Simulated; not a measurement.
# Rh4Ho2, PBE: a self-consistent calculation at fixed positions

Program: an electronic-structure code (development build), plane waves with its own PAW datasets. The cell is a known structure type with other elements put in, then strained and with its atoms displaced. It was generated, and needn't be a real material.

## Input

Lengths are in Å, energies in eV and positions fractional. Keys for the starting density, mixing and convergence are left out.

```yaml
crystal:
  lattice:
    - [-0.028033, 3.646989, 3.627403]
    - [3.617686, -0.033528, 3.632898]
    - [3.601221, 3.636017, -0.017062]
  atoms:
    - { symbol: Rh, position: [0.577094, 0.643084, 0.598655] }
    - { symbol: Rh, position: [0.088861, 0.600895, 0.647837] }
    - { symbol: Rh, position: [0.572555, 0.692409, 0.10749] }
    - { symbol: Rh, position: [0.68487, 0.042943, 0.634139] }
    - { symbol: Ho, position: [0.002675, 0.00573, 0.033094] }
    - { symbol: Ho, position: [0.234965, 0.246396, 0.261379] }
kpoints:
  mp_grid: { grid: [4, 4, 4], shift: [0.5, 0.0, 0.0] }
magnetization:
  spin_polarized: false
scf:
  occupations: { method: fermi_dirac }
  lower_state_search: "off"
hamiltonian:
  pseudopotentials: { kind: paw }
  xc: pbe
basis:
  ecutwfc: 420
```

## Result

- Free energy: -48245.9931 eV per cell, -8040.9989 eV per atom (its zero depends on the PAW datasets)
- Energy extrapolated to zero smearing: -48245.3266 eV per cell
- Valence electrons: 110
- k-points at the start of the run: 32
- Spin: not polarised

Electrons near each atom are the smooth valence density's integral over a sphere (radii in Å: Rh 1.40, Ho 1.40). The spheres may overlap, only waves up to 11 Å⁻¹ are summed, and the values aren't ionic charges.

| Atom | Electrons |
|---|---|
| Rh 1 | 16.62 |
| Rh 2 | 16.83 |
| Rh 3 | 16.89 |
| Rh 4 | 17.02 |
| Ho 5 | 19.27 |
| Ho 6 | 19.21 |

Long-wave Fourier components of the smooth valence density, as its integral over the cell times exp(-iG·r), in electrons:

| h k l | d, Å | Re | Im |
|---|---|---|---|
| 0 1 0 | 4.224 | 5.87 | 10.2 |
| 1 0 0 | 4.216 | 0.23 | 0.55 |
| 0 0 1 | 4.199 | -2.39 | 0.22 |
| 1 1 1 | 4.173 | -4.08 | -6.79 |
| 1 0 1 | 3.658 | -6.29 | -2.54 |
| 1 1 0 | 3.639 | -5.04 | -3.36 |
| 0 1 1 | 3.623 | -1.32 | -4.84 |
| 1 -1 0 | 2.590 | 24.3 | 17.8 |
| 0 1 -1 | 2.588 | 26.0 | 3.05 |
| 2 1 1 | 2.572 | 25.4 | -11.0 |
| 1 0 -1 | 2.572 | 23.9 | -2.77 |
| 1 2 1 | 2.563 | 23.9 | -10.3 |
| 1 1 2 | 2.559 | 23.8 | -10.4 |
| 1 -1 1 | 2.213 | 14.3 | -23.7 |

This state isn't known to be the ground state.
